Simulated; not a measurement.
# SSi2Au2, LDA with spin-orbit coupling: a self-consistent calculation at fixed positions

Program: an electronic-structure code (development build), plane waves with its own PAW datasets. The cell is a known structure type with other elements put in, then strained and with its atoms displaced. It was generated, and needn't be a real material.

## Input

Lengths are in Å, energies in eV and positions fractional. Keys for the starting density, mixing and convergence are left out.

```yaml
crystal:
  lattice:
    - [-0.015933, 4.190813, -0.091824]
    - [4.043157, -0.015933, -0.037971]
    - [2.058571, 2.196166, -4.900705]
  atoms:
    - { symbol: S, position: [0.019712, 0.996657, 0.987085] }
    - { symbol: Si, position: [0.382372, 0.421434, 0.210559] }
    - { symbol: Si, position: [0.572589, 0.58095, 0.787024] }
    - { symbol: Au, position: [0.733567, 0.25743, 0.519388] }
    - { symbol: Au, position: [0.297831, 0.748098, 0.487367] }
kpoints:
  mp_grid: { grid: [5, 5, 4], shift: [0.0, 0.0, 0.5] }
magnetization:
  noncollinear: true
  spin_orbit: true
scf:
  occupations: { method: methfessel_paxton, width: 0.0535 }
hamiltonian:
  pseudopotentials: { kind: paw_fr }
  xc: lda
basis:
  ecutwfc: 420
```

## Result

- Free energy: -27886.5762 eV per cell, -5577.3152 eV per atom (its zero depends on the PAW datasets)
- Energy extrapolated to zero smearing: -27886.5762 eV per cell
- Valence electrons: 52
- k-points at the start of the run: 50
- Spin: spinor wavefunctions, with every site's spin moment under 0.01 μB

Electrons near each atom are the smooth valence density's integral over a sphere (radii in Å: S 1.32, Si 1.40, Au 1.40). The spheres may overlap, only waves up to 11 Å⁻¹ are summed, and the values aren't ionic charges.

| Atom | Electrons |
|---|---|
| S 1 | 5.07 |
| Si 2 | 3.79 |
| Si 3 | 3.96 |
| Au 4 | 18.15 |
| Au 5 | 18.15 |

Long-wave Fourier components of the smooth valence density, as its integral over the cell times exp(-iG·r), in electrons:

| h k l | d, Å | Re | Im |
|---|---|---|---|
| 0 0 1 | 4.832 | -25.4 | 1.01 |
| 1 0 1 | 3.906 | 3.76 | -0.91 |
| 1 0 0 | 3.781 | -4.82 | -0.30 |
| 0 1 1 | 3.755 | 4.77 | 0.22 |
| 0 1 0 | 3.704 | -0.27 | 0.11 |
| 1 -1 0 | 2.921 | -17.7 | 1.76 |
| 1 1 1 | 2.896 | -18.0 | 3.34 |
| 1 0 2 | 2.610 | 2.45 | 0.15 |
| 0 1 2 | 2.543 | -2.23 | 0.62 |
| 1 1 2 | 2.534 | 21.2 | -3.01 |
| 1 -1 1 | 2.519 | 21.4 | -2.05 |
| 1 0 -1 | 2.500 | 7.84 | -0.77 |
| 0 1 -1 | 2.496 | 0.59 | -0.11 |
| 1 -1 -1 | 2.481 | 19.9 | -1.48 |

This state isn't known to be the ground state.
